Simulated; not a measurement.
# Mn2Ga4, PBEsol: a self-consistent calculation at fixed positions

Program: an electronic-structure code (development build), plane waves with its own PAW datasets. The cell is a known structure type with other elements put in, at an estimated volume. It was generated, and needn't be a real material.

## Input

Lengths are in Å, energies in eV and positions fractional. Keys for the starting density, mixing and convergence are left out.

```yaml
crystal:
  lattice:
    - [5.42334, 0.0, 0.0]
    - [0.0, 5.42334, 0.0]
    - [0.0, 0.0, 3.683994]
  atoms:
    - { symbol: Mn, position: [0.0, 0.0, 0.0] }
    - { symbol: Mn, position: [0.5, 0.5, 0.5] }
    - { symbol: Ga, position: [0.3053, 0.3053, 0.0] }
    - { symbol: Ga, position: [0.1947, 0.8053, 0.5] }
    - { symbol: Ga, position: [0.6947, 0.6947, 0.0] }
    - { symbol: Ga, position: [0.8053, 0.1947, 0.5] }
kpoints:
  mp_grid: { grid: [4, 4, 5], shift: [0.0, 0.0, 0.5] }
magnetization:
  spin_polarized: false
scf:
  occupations: { method: gaussian, width: 0.014 }
  lower_state_search: "off"
hamiltonian:
  pseudopotentials: { kind: paw }
  xc: pbesol
basis:
  ecutwfc: 420
```

## Result

- Free energy: -22705.8556 eV per cell, -3784.3093 eV per atom (its zero depends on the PAW datasets)
- Energy extrapolated to zero smearing: -22705.8538 eV per cell
- Valence electrons: 82
- k-points at the start of the run: 18
- Spin: not polarised

Electrons near each atom are the smooth valence density's integral over a sphere (radii in Å: Mn 1.40, Ga 1.40). The spheres may overlap, only waves up to 11 Å⁻¹ are summed, and the values aren't ionic charges.

| Atom | Electrons |
|---|---|
| Mn 1 | 14.89 |
| Mn 2 | 14.89 |
| Ga 3 | 12.09 |
| Ga 4 | 12.09 |
| Ga 5 | 12.09 |
| Ga 6 | 12.09 |

Long-wave Fourier components of the smooth valence density, as its integral over the cell times exp(-iG·r), in electrons:

| h k l | d, Å | Re | Im |
|---|---|---|---|
| 1 1 0 | 3.835 | 28.5 | 0.00 |
| 1 -1 0 | 3.835 | 28.5 | 0.00 |
| 0 1 1 | 3.047 | 8.70 | 0.00 |
| 0 1 -1 | 3.047 | 8.70 | 0.00 |
| 1 0 1 | 3.047 | 8.70 | 0.00 |
| 1 0 -1 | 3.047 | 8.70 | 0.00 |
| 0 2 0 | 2.712 | -6.84 | 0.00 |
| 2 0 0 | 2.712 | -6.84 | 0.00 |
| 1 1 1 | 2.657 | -29.8 | 0.00 |
| 1 1 -1 | 2.657 | -29.8 | 0.00 |
| 1 -1 1 | 2.657 | 29.8 | 0.00 |
| 1 -1 -1 | 2.657 | 29.8 | 0.00 |
| 1 2 0 | 2.425 | 19.0 | 0.00 |
| 1 -2 0 | 2.425 | -19.0 | 0.00 |

This state isn't known to be the ground state.
